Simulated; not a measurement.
# OGe, r2SCAN: a self-consistent calculation at fixed positions

Program: an electronic-structure code (development build), plane waves with its own PAW datasets. The system is an isolated atom, molecule or cluster in a periodic box.

## Input

Lengths are in Å, energies in eV and positions fractional. Keys for the starting density, mixing and convergence are left out.

```yaml
crystal:
  lattice:
    - [10.994407, 0.0, 0.0]
    - [0.0, 9.973258, 0.0]
    - [0.0, 0.0, 11.902319]
  atoms:
    - { symbol: O, position: [0.3934, 0.348058, 0.079484] }
    - { symbol: Ge, position: [0.530199, 0.240607, 0.079421] }
kpoints:
  mp_grid: { grid: [1, 1, 1], shift: [0.0, 0.0, 0.0] }
magnetization:
  spin_polarized: false
scf:
  occupations: { method: methfessel_paxton, width: 0.035 }
  lower_state_search: "off"
hamiltonian:
  pseudopotentials: { kind: paw }
  xc: r2scan
basis:
  ecutwfc: 500
```

## Result

- Free energy: -4868.2666 eV per cell, -2434.1333 eV per atom (its zero depends on the PAW datasets)
- Energy extrapolated to zero smearing: -4868.2666 eV per cell
- Valence electrons: 20
- k-points at the start of the run: 1
- Spin: not polarised

Electrons near each atom are the smooth valence density's integral over a sphere (radii in Å: O 0.95, Ge 1.40). The spheres may overlap, only waves up to 11 Å⁻¹ are summed, and the values aren't ionic charges.

| Atom | Electrons |
|---|---|
| O 1 | 5.44 |
| Ge 2 | 12.72 |

Long-wave Fourier components of the smooth valence density, as its integral over the cell times exp(-iG·r), in electrons:

| h k l | d, Å | Re | Im |
|---|---|---|---|
| 0 0 1 | 11.902 | 17.1 | -9.32 |
| 1 0 0 | 10.994 | -17.8 | -1.43 |
| 0 1 0 | 9.973 | -2.83 | -18.1 |
| 1 0 1 | 8.076 | -15.9 | 7.07 |
| 1 0 -1 | 8.076 | -14.5 | -9.50 |
| 0 1 1 | 7.644 | -10.8 | -14.1 |
| 0 1 -1 | 7.644 | 6.01 | -16.8 |
| 1 1 0 | 7.387 | 1.33 | 18.6 |
| 1 -1 0 | 7.387 | 2.72 | -13.8 |
| 1 1 1 | 6.276 | 9.81 | 15.3 |
| 1 1 -1 | 6.276 | -7.53 | 16.5 |
| 1 -1 1 | 6.276 | -4.15 | -13.1 |
| 1 -1 -1 | 6.276 | 8.77 | -10.6 |
| 0 0 2 | 5.951 | 9.78 | -15.2 |

This state isn't known to be the ground state.
